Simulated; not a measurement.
# Zr2CdSr2, PBE: a self-consistent calculation at fixed positions

Program: an electronic-structure code (development build), plane waves with its own PAW datasets. The cell is a known structure type with other elements put in, then strained and with its atoms displaced. It was generated, and needn't be a real material.

## Input

Lengths are in Å, energies in eV and positions fractional. Keys for the starting density, mixing and convergence are left out.

```yaml
crystal:
  lattice:
    - [-2.311222, 2.969573, 4.612382]
    - [4.667141, -0.044897, 0.051187]
    - [2.25278, 2.969544, -4.641367]
  atoms:
    - { symbol: Zr, position: [0.725193, 0.496811, 0.722097] }
    - { symbol: Zr, position: [0.26124, 0.506883, 0.26988] }
    - { symbol: Cd, position: [0.008336, 0.992583, 0.004638] }
    - { symbol: Sr, position: [0.699003, 0.212243, 0.267555] }
    - { symbol: Sr, position: [0.300734, 0.789754, 0.689986] }
kpoints:
  mp_grid: { grid: [4, 4, 4], shift: [0.0, 0.0, 0.5] }
magnetization:
  spin_polarized: false
scf:
  occupations: { method: fermi_dirac, width: 0.0374 }
  lower_state_search: "off"
hamiltonian:
  pseudopotentials: { kind: paw }
  xc: pbe
basis:
  ecutwfc: 420
```

## Result

- Free energy: -23706.8990 eV per cell, -4741.3798 eV per atom (its zero depends on the PAW datasets)
- Energy extrapolated to zero smearing: -23706.8828 eV per cell
- Valence electrons: 64
- k-points at the start of the run: 32
- Spin: not polarised

Electrons near each atom are the smooth valence density's integral over a sphere (radii in Å: Zr 1.40, Cd 1.40, Sr 1.40). The spheres may overlap, only waves up to 11 Å⁻¹ are summed, and the values aren't ionic charges.

| Atom | Electrons |
|---|---|
| Zr 1 | 10.23 |
| Zr 2 | 10.27 |
| Cd 3 | 19.01 |
| Sr 4 | 8.21 |
| Sr 5 | 8.21 |

Long-wave Fourier components of the smooth valence density, as its integral over the cell times exp(-iG·r), in electrons:

| h k l | d, Å | Re | Im |
|---|---|---|---|
| 0 0 1 | 5.027 | 10.9 | -1.05 |
| 1 0 0 | 4.984 | 10.5 | -0.99 |
| 1 0 -1 | 4.652 | 22.6 | 1.45 |
| 0 1 0 | 4.208 | 2.90 | 0.93 |
| 1 -1 -1 | 4.134 | 3.86 | -2.11 |
| 1 -1 0 | 3.704 | 4.93 | -1.52 |
| 0 1 1 | 3.635 | 6.54 | -1.13 |
| 1 0 1 | 2.969 | 11.5 | -0.61 |
| 0 1 -1 | 2.931 | 22.3 | -0.16 |
| 1 1 0 | 2.880 | 22.0 | -0.07 |
| 2 -1 -1 | 2.865 | 20.3 | -2.41 |
| 1 -1 -2 | 2.848 | 22.3 | -2.36 |
| 1 0 -2 | 2.759 | 16.5 | -1.44 |
| 2 0 -1 | 2.738 | 18.1 | -1.81 |

This state isn't known to be the ground state.
